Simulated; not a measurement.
# Au4Yb4Mg4, r2SCAN +U: a self-consistent calculation at fixed positions

Program: an electronic-structure code (development build), plane waves with its own PAW datasets. The cell is strained, with displaced atoms. It was generated, and needn't be a real material.

## Input

Lengths are in Å, energies in eV and positions fractional. Keys for the starting density, mixing and convergence are left out.

```yaml
crystal:
  lattice:
    - [7.507995, 0.016667, -0.010434]
    - [0.009846, 4.427025, 0.004015]
    - [-0.012218, 0.007958, 8.760807]
  atoms:
    - { symbol: Au, position: [0.275762, 0.270897, 0.383184] }
    - { symbol: Au, position: [0.226559, 0.813107, 0.842526] }
    - { symbol: Au, position: [0.801034, 0.200763, 0.154907] }
    - { symbol: Au, position: [0.717879, 0.723246, 0.615822] }
    - { symbol: Yb, position: [0.058711, 0.248978, 0.661394] }
    - { symbol: Yb, position: [0.471589, 0.792977, 0.155651] }
    - { symbol: Yb, position: [0.556074, 0.278173, 0.815191] }
    - { symbol: Yb, position: [0.962751, 0.748961, 0.317796] }
    - { symbol: Mg, position: [0.221811, 0.248551, 0.017732] }
    - { symbol: Mg, position: [0.377127, 0.675409, 0.544331] }
    - { symbol: Mg, position: [0.637982, 0.27289, 0.428096] }
    - { symbol: Mg, position: [0.859565, 0.755121, 0.960954] }
kpoints:
  mp_grid: { grid: [3, 4, 2], shift: [0.0, 0.5, 0.0] }
magnetization:
  spin_polarized: false
scf:
  occupations: { method: fermi_dirac }
hamiltonian:
  pseudopotentials: { kind: paw }
  xc: r2scan
  hubbard:
    projectors: all-electron-ortho-atomic
    sites: [{ species: Au, l: d, u_eff: 5.79 }]
basis:
  ecutwfc: 500
```

## Result

- Free energy: -115586.8466 eV per cell, -9632.2372 eV per atom (its zero depends on the PAW datasets)
- Energy extrapolated to zero smearing: -115586.6247 eV per cell
- Valence electrons: 212
- k-points at the start of the run: 12
- Spin: not polarised

Electrons near each atom are the smooth valence density's integral over a sphere (radii in Å: Au 1.40, Yb 1.40, Mg 1.40). The spheres may overlap, only waves up to 11 Å⁻¹ are summed, and the values aren't ionic charges.

| Atom | Electrons |
|---|---|
| Au 1 | 18.02 |
| Au 2 | 18.03 |
| Au 3 | 18.03 |
| Au 4 | 18.00 |
| Yb 5 | 22.00 |
| Yb 6 | 21.97 |
| Yb 7 | 21.98 |
| Yb 8 | 22.00 |
| Mg 9 | 9.05 |
| Mg 10 | 9.17 |
| Mg 11 | 9.04 |
| Mg 12 | 8.91 |

Eigenvalues of the Hubbard occupation matrices (for one spin):

- Au 1 5d: 0.98 0.98 0.98 0.98 0.98
- Au 2 5d: 0.97 0.98 0.98 0.98 0.98
- Au 3 5d: 0.97 0.98 0.98 0.98 0.98
- Au 4 5d: 0.98 0.98 0.98 0.98 0.98

Long-wave Fourier components of the smooth valence density, as its integral over the cell times exp(-iG·r), in electrons:

| h k l | d, Å | Re | Im |
|---|---|---|---|
| 0 0 1 | 8.761 | -5.45 | 0.39 |
| 1 0 0 | 7.508 | -3.76 | -1.35 |
| 1 0 -1 | 5.709 | -19.6 | 4.23 |
| 1 0 1 | 5.693 | -3.32 | -3.18 |
| 0 1 0 | 4.427 | 3.18 | -1.78 |
| 0 0 2 | 4.380 | -23.1 | -2.69 |
| 0 1 1 | 3.954 | 30.6 | -2.18 |
| 0 1 -1 | 3.948 | -0.51 | 11.3 |
| 1 1 0 | 3.821 | -1.76 | -1.08 |
| 1 -1 0 | 3.806 | 10.9 | -3.18 |
| 1 0 -2 | 3.788 | -29.4 | -7.00 |
| 1 0 2 | 3.779 | 17.4 | -3.77 |
| 2 0 0 | 3.754 | 0.88 | -1.26 |
| 1 1 1 | 3.502 | 26.1 | 5.68 |

This state isn't known to be the ground state.
